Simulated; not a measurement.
# Rh3SiLu, PBE: a self-consistent calculation at fixed positions

Program: an electronic-structure code (development build), plane waves with its own PAW datasets. The cell is disordered. It was generated, and needn't be a real material.

## Input

Lengths are in Å, energies in eV and positions fractional. Keys for the starting density, mixing and convergence are left out.

```yaml
crystal:
  lattice:
    - [4.690141, -0.429818, -0.385046]
    - [-0.178832, 4.309589, -0.3324]
    - [0.986841, -0.608676, 4.27272]
  atoms:
    - { symbol: Rh, position: [0.499734, 0.338976, 0.36904] }
    - { symbol: Rh, position: [0.737673, 0.800825, 0.110259] }
    - { symbol: Rh, position: [0.25485, 0.445968, 0.935448] }
    - { symbol: Si, position: [0.808791, 0.320737, 0.73488] }
    - { symbol: Lu, position: [0.121776, 0.83092, 0.548583] }
kpoints:
  mp_grid: { grid: [4, 4, 4], shift: [0.5, 0.0, 0.5] }
magnetization:
  spin_polarized: false
scf:
  occupations: { method: fermi_dirac }
  lower_state_search: "off"
hamiltonian:
  pseudopotentials: { kind: paw }
  xc: pbe
basis:
  ecutwfc: 420
```

## Result

- Free energy: -34578.0268 eV per cell, -6915.6054 eV per atom (its zero depends on the PAW datasets)
- Energy extrapolated to zero smearing: -34577.9590 eV per cell
- Valence electrons: 80
- k-points at the start of the run: 32
- Spin: not polarised

Electrons near each atom are the smooth valence density's integral over a sphere (radii in Å: Rh 1.40, Si 1.40, Lu 1.40). The spheres may overlap, only waves up to 11 Å⁻¹ are summed, and the values aren't ionic charges.

| Atom | Electrons |
|---|---|
| Rh 1 | 16.46 |
| Rh 2 | 16.32 |
| Rh 3 | 16.44 |
| Si 4 | 3.73 |
| Lu 5 | 23.10 |

Long-wave Fourier components of the smooth valence density, as its integral over the cell times exp(-iG·r), in electrons:

| h k l | d, Å | Re | Im |
|---|---|---|---|
| 1 0 0 | 4.647 | 0.58 | -12.3 |
| 0 0 1 | 4.281 | -6.04 | -4.82 |
| 0 1 0 | 4.201 | -6.50 | 12.7 |
| 1 0 1 | 3.378 | 8.91 | 23.7 |
| 0 1 -1 | 3.363 | -9.31 | -3.22 |
| 1 -1 0 | 3.274 | 14.9 | -12.1 |
| 1 -1 1 | 2.991 | 8.57 | 23.0 |
| 1 1 0 | 2.979 | 9.05 | 25.9 |
| 1 0 -1 | 2.960 | -18.9 | -2.69 |
| 0 1 1 | 2.732 | -12.5 | -3.30 |
| 1 1 -1 | 2.518 | -29.2 | -5.69 |
| 1 1 1 | 2.378 | -22.9 | 5.29 |
| 1 -1 -1 | 2.332 | 11.1 | 35.8 |
| 2 0 0 | 2.324 | -7.77 | -14.9 |

This state isn't known to be the ground state.
